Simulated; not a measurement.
# Tb2Ni2Sn3, PBE: a self-consistent calculation at fixed positions

Program: an electronic-structure code (development build), plane waves with its own PAW datasets. The cell is a known structure type with other elements put in, at an estimated volume. It was generated, and needn't be a real material.

## Input

Lengths are in Å, energies in eV and positions fractional. Keys for the starting density, mixing and convergence are left out.

```yaml
crystal:
  lattice:
    - [4.316118, 0.0, 0.0]
    - [2.158059, -11.500283, 0.0]
    - [0.0, 0.0, -3.968446]
  atoms:
    - { symbol: Tb, position: [0.17641, 0.64718, 0.0] }
    - { symbol: Tb, position: [0.82359, 0.35282, 0.0] }
    - { symbol: Ni, position: [0.28698, 0.42604, 0.5] }
    - { symbol: Ni, position: [0.71302, 0.57396, 0.5] }
    - { symbol: Sn, position: [0.4198, 0.1604, 0.5] }
    - { symbol: Sn, position: [0.5802, 0.8396, 0.5] }
    - { symbol: Sn, position: [0.0, 0.0, 0.0] }
kpoints:
  mp_grid: { grid: [4, 2, 5], shift: [0.5, 0.0, 0.5] }
magnetization:
  spin_polarized: false
scf:
  occupations: { method: fermi_dirac }
  lower_state_search: "off"
hamiltonian:
  pseudopotentials: { kind: paw }
  xc: pbe
basis:
  ecutwfc: 420
```

## Result

- Free energy: -49630.5867 eV per cell, -7090.0838 eV per atom (its zero depends on the PAW datasets)
- Energy extrapolated to zero smearing: -49629.6662 eV per cell
- Valence electrons: 116
- k-points at the start of the run: 12
- Spin: not polarised

Electrons near each atom are the smooth valence density's integral over a sphere (radii in Å: Tb 1.40, Ni 1.38, Sn 1.40). The spheres may overlap, only waves up to 11 Å⁻¹ are summed, and the values aren't ionic charges.

| Atom | Electrons |
|---|---|
| Tb 1 | 16.78 |
| Tb 2 | 16.78 |
| Ni 3 | 17.31 |
| Ni 4 | 17.31 |
| Sn 5 | 12.06 |
| Sn 6 | 12.06 |
| Sn 7 | 11.99 |

Long-wave Fourier components of the smooth valence density, as its integral over the cell times exp(-iG·r), in electrons:

| h k l | d, Å | Re | Im |
|---|---|---|---|
| 0 1 0 | 11.500 | -25.8 | 0.00 |
| 0 2 0 | 5.750 | 12.7 | 0.00 |
| 1 0 0 | 4.242 | -2.19 | 0.00 |
| 1 1 0 | 4.242 | -2.19 | 0.00 |
| 0 0 1 | 3.968 | -12.7 | 0.00 |
| 0 3 0 | 3.833 | 10.5 | 0.00 |
| 1 2 0 | 3.761 | 1.18 | 0.00 |
| 1 -1 0 | 3.761 | 1.18 | 0.00 |
| 0 1 1 | 3.751 | 9.86 | 0.00 |
| 0 1 -1 | 3.751 | 9.86 | 0.00 |
| 0 2 1 | 3.266 | -7.52 | 0.00 |
| 0 2 -1 | 3.266 | -7.52 | 0.00 |
| 1 3 0 | 3.148 | 14.4 | 0.00 |
| 1 -2 0 | 3.148 | 14.4 | 0.00 |

This state isn't known to be the ground state.
